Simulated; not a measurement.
# V3Sb2, PBE: a self-consistent calculation at fixed positions

Program: an electronic-structure code (development build), plane waves with its own PAW datasets. The cell is a slab in vacuum. It was generated, and needn't be a real material.

## Input

Lengths are in Å, energies in eV and positions fractional. Keys for the starting density, mixing and convergence are left out.

```yaml
crystal:
  lattice:
    - [4.505654, 0.0, 0.0]
    - [1.94531, 3.860003, 0.0]
    - [0.0, 0.0, 16.703366]
  atoms:
    - { symbol: V, position: [0.679778, 0.658745, 0.050868] }
    - { symbol: V, position: [0.389451, 0.305386, 0.363929] }
    - { symbol: Sb, position: [0.709639, 0.654009, 0.305557] }
    - { symbol: Sb, position: [0.345218, 0.324469, 0.115415] }
    - { symbol: V, position: [0.028753, 0.982883, 0.210045] }
kpoints:
  mp_grid: { grid: [5, 5, 1], shift: [0.0, 0.5, 0.0] }
magnetization:
  spin_polarized: false
scf:
  occupations: { method: methfessel_paxton, width: 0.0351 }
  lower_state_search: "off"
hamiltonian:
  pseudopotentials: { kind: paw }
  xc: pbe
basis:
  ecutwfc: 420
```

## Result

- Free energy: -21698.4506 eV per cell, -4339.6901 eV per atom (its zero depends on the PAW datasets)
- Energy extrapolated to zero smearing: -21698.4504 eV per cell
- Valence electrons: 69
- k-points at the start of the run: 13
- Spin: not polarised

Electrons near each atom are the smooth valence density's integral over a sphere (radii in Å: V 1.40, Sb 1.40). The spheres may overlap, only waves up to 11 Å⁻¹ are summed, and the values aren't ionic charges.

| Atom | Electrons |
|---|---|
| V 1 | 11.68 |
| V 2 | 11.73 |
| Sb 3 | 13.17 |
| Sb 4 | 13.14 |
| V 5 | 11.63 |

Long-wave Fourier components of the smooth valence density, as its integral over the cell times exp(-iG·r), in electrons:

| h k l | d, Å | Re | Im |
|---|---|---|---|
| 0 0 1 | 16.703 | 12.9 | -49.6 |
| 0 0 2 | 8.352 | -11.6 | -5.95 |
| 0 0 3 | 5.568 | 11.9 | -11.2 |
| 0 0 4 | 4.176 | -10.4 | -17.9 |
| 1 0 0 | 4.024 | -10.9 | 2.36 |
| 1 0 1 | 3.912 | 0.01 | 5.83 |
| 1 0 -1 | 3.912 | -0.63 | -2.65 |
| 0 1 0 | 3.860 | -9.66 | -0.65 |
| 0 1 1 | 3.761 | -3.20 | 7.20 |
| 0 1 -1 | 3.761 | -0.62 | -0.06 |
| 1 1 0 | 3.755 | -10.5 | 1.43 |
| 1 1 1 | 3.663 | 0.43 | 0.63 |
| 1 1 -1 | 3.663 | -3.80 | -8.46 |
| 1 0 2 | 3.625 | -13.4 | -4.56 |

This state isn't known to be the ground state.
